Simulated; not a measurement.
# B2P2, r2SCAN: a self-consistent calculation at fixed positions

Program: an electronic-structure code (development build), plane waves with its own PAW datasets. The cell is disordered. It was generated, and needn't be a real material.

## Input

Lengths are in Å, energies in eV and positions fractional. Keys for the starting density, mixing and convergence are left out.

```yaml
crystal:
  lattice:
    - [3.799084, -0.184749, -0.010549]
    - [0.115636, 4.031265, 0.518917]
    - [-0.356391, 0.256593, 3.191747]
  atoms:
    - { symbol: B, position: [0.417647, 0.195089, 0.435164] }
    - { symbol: B, position: [0.250999, 0.673759, 0.049471] }
    - { symbol: P, position: [0.969009, 0.190083, 0.864173] }
    - { symbol: P, position: [0.78663, 0.748621, 0.445015] }
kpoints:
  mp_grid: { grid: [5, 5, 6], shift: [0.0, 0.0, 0.5] }
magnetization:
  spin_polarized: false
scf:
  occupations: { method: fermi_dirac }
  lower_state_search: "off"
hamiltonian:
  pseudopotentials: { kind: paw }
  xc: r2scan
basis:
  ecutwfc: 500
```

## Result

- Free energy: -1825.5106 eV per cell, -456.3776 eV per atom (its zero depends on the PAW datasets)
- Energy extrapolated to zero smearing: -1825.4805 eV per cell
- Valence electrons: 16
- k-points at the start of the run: 75
- Spin: not polarised

Electrons near each atom are the smooth valence density's integral over a sphere (radii in Å: B 1.15, P 1.39). The spheres may overlap, only waves up to 11 Å⁻¹ are summed, and the values aren't ionic charges.

| Atom | Electrons |
|---|---|
| B 1 | 2.42 |
| B 2 | 2.45 |
| P 3 | 4.68 |
| P 4 | 4.60 |

Long-wave Fourier components of the smooth valence density, as its integral over the cell times exp(-iG·r), in electrons:

| h k l | d, Å | Re | Im |
|---|---|---|---|
| 0 1 0 | 3.982 | 0.74 | 0.09 |
| 1 0 0 | 3.777 | 1.54 | 0.34 |
| 0 0 1 | 3.134 | -0.47 | -0.17 |
| 0 1 1 | 2.746 | 0.88 | 0.13 |
| 1 1 0 | 2.746 | -0.49 | 0.36 |
| 1 -1 0 | 2.736 | 0.81 | 0.48 |
| 1 0 -1 | 2.562 | 1.46 | -2.39 |
| 1 -1 -1 | 2.333 | -0.54 | 1.63 |
| 1 0 1 | 2.286 | 0.61 | -0.17 |
| 0 1 -1 | 2.252 | -0.95 | -0.13 |
| 1 1 1 | 2.124 | 1.94 | -0.08 |
| 1 1 -1 | 2.011 | 0.65 | -0.54 |
| 0 2 0 | 1.991 | -0.98 | -0.75 |
| 2 0 0 | 1.889 | -0.12 | 0.36 |

This state isn't known to be the ground state.
